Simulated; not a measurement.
# N3Cl3Ga, a composed functional: a self-consistent calculation at fixed positions

Program: an electronic-structure code (development build), plane waves with its own PAW datasets. The cell is a known structure type with other elements put in, then strained and with its atoms displaced. It was generated, and needn't be a real material.

## Input

Lengths are in Å, energies in eV and positions fractional. Keys for the starting density, mixing and convergence are left out.

```yaml
crystal:
  lattice:
    - [5.119524, -0.01132, -0.00737]
    - [-0.01132, 5.127304, 0.010279]
    - [-0.00737, 0.010279, 5.097337]
  atoms:
    - { symbol: "N", position: [0.515208, 0.498806, 0.00727] }
    - { symbol: "N", position: [0.995054, 0.521715, 0.464736] }
    - { symbol: "N", position: [0.485967, 0.987555, 0.49785] }
    - { symbol: Cl, position: [0.508674, 0.991502, 0.005043] }
    - { symbol: Cl, position: [0.025106, 0.496279, 0.987758] }
    - { symbol: Cl, position: [0.022224, 0.98073, 0.496018] }
    - { symbol: Ga, position: [0.480638, 0.511151, 0.459898] }
kpoints:
  mp_grid: { grid: [2, 2, 2], shift: [0, 0, 0] }
magnetization:
  spin_polarized: false
scf:
  occupations: { method: gaussian, width: 0.0843 }
hamiltonian:
  pseudopotentials: { kind: paw }
  xc:
    exchange: hjs_pbesol
    correlation: pbesol
    exx: { coeff: 0.158, omega: 0.287 }
basis:
  ecutwfc: 420
```

## Result

The hybrid ran on the mesh above. Its free energy and density were then corrected to a 4×4×4 mesh, by adding the change that a PBEsol run showed between the two meshes.

- Free energy: -8068.0691 eV per cell, -1152.5813 eV per atom (its zero depends on the PAW datasets)
- Valence electrons: 49
- k-points at the start of the run: 8
- Spin: not polarised

Electrons near each atom are the smooth valence density's integral over a sphere (radii in Å: N 1.02, Cl 1.28, Ga 1.40). The spheres may overlap, only waves up to 11 Å⁻¹ are summed, and the values aren't ionic charges.

| Atom | Electrons |
|---|---|
| N 1 | 4.17 |
| N 2 | 4.16 |
| N 3 | 4.17 |
| Cl 4 | 5.91 |
| Cl 5 | 5.90 |
| Cl 6 | 5.91 |
| Ga 7 | 11.35 |

Long-wave Fourier components of the smooth valence density, as its integral over the cell times exp(-iG·r), in electrons:

| h k l | d, Å | Re | Im |
|---|---|---|---|
| 0 1 0 | 5.127 | -9.74 | 2.49 |
| 1 0 0 | 5.120 | -9.82 | -2.49 |
| 0 0 1 | 5.097 | -9.18 | -3.80 |
| 1 -1 0 | 3.631 | 1.69 | 0.95 |
| 0 1 1 | 3.622 | 1.94 | 0.93 |
| 1 0 -1 | 3.617 | 1.93 | -0.33 |
| 1 1 0 | 3.615 | 1.99 | 0.44 |
| 0 1 -1 | 3.608 | 1.28 | -4.64 |
| 1 0 1 | 3.607 | 1.48 | 4.07 |
| 1 -1 -1 | 2.964 | -9.10 | 2.23 |
| 1 -1 1 | 2.950 | -8.63 | -1.46 |
| 1 1 1 | 2.950 | -9.02 | -1.88 |
| 1 1 -1 | 2.947 | -9.30 | 1.86 |
| 0 2 0 | 2.564 | 23.9 | -0.44 |

This state isn't known to be the ground state.
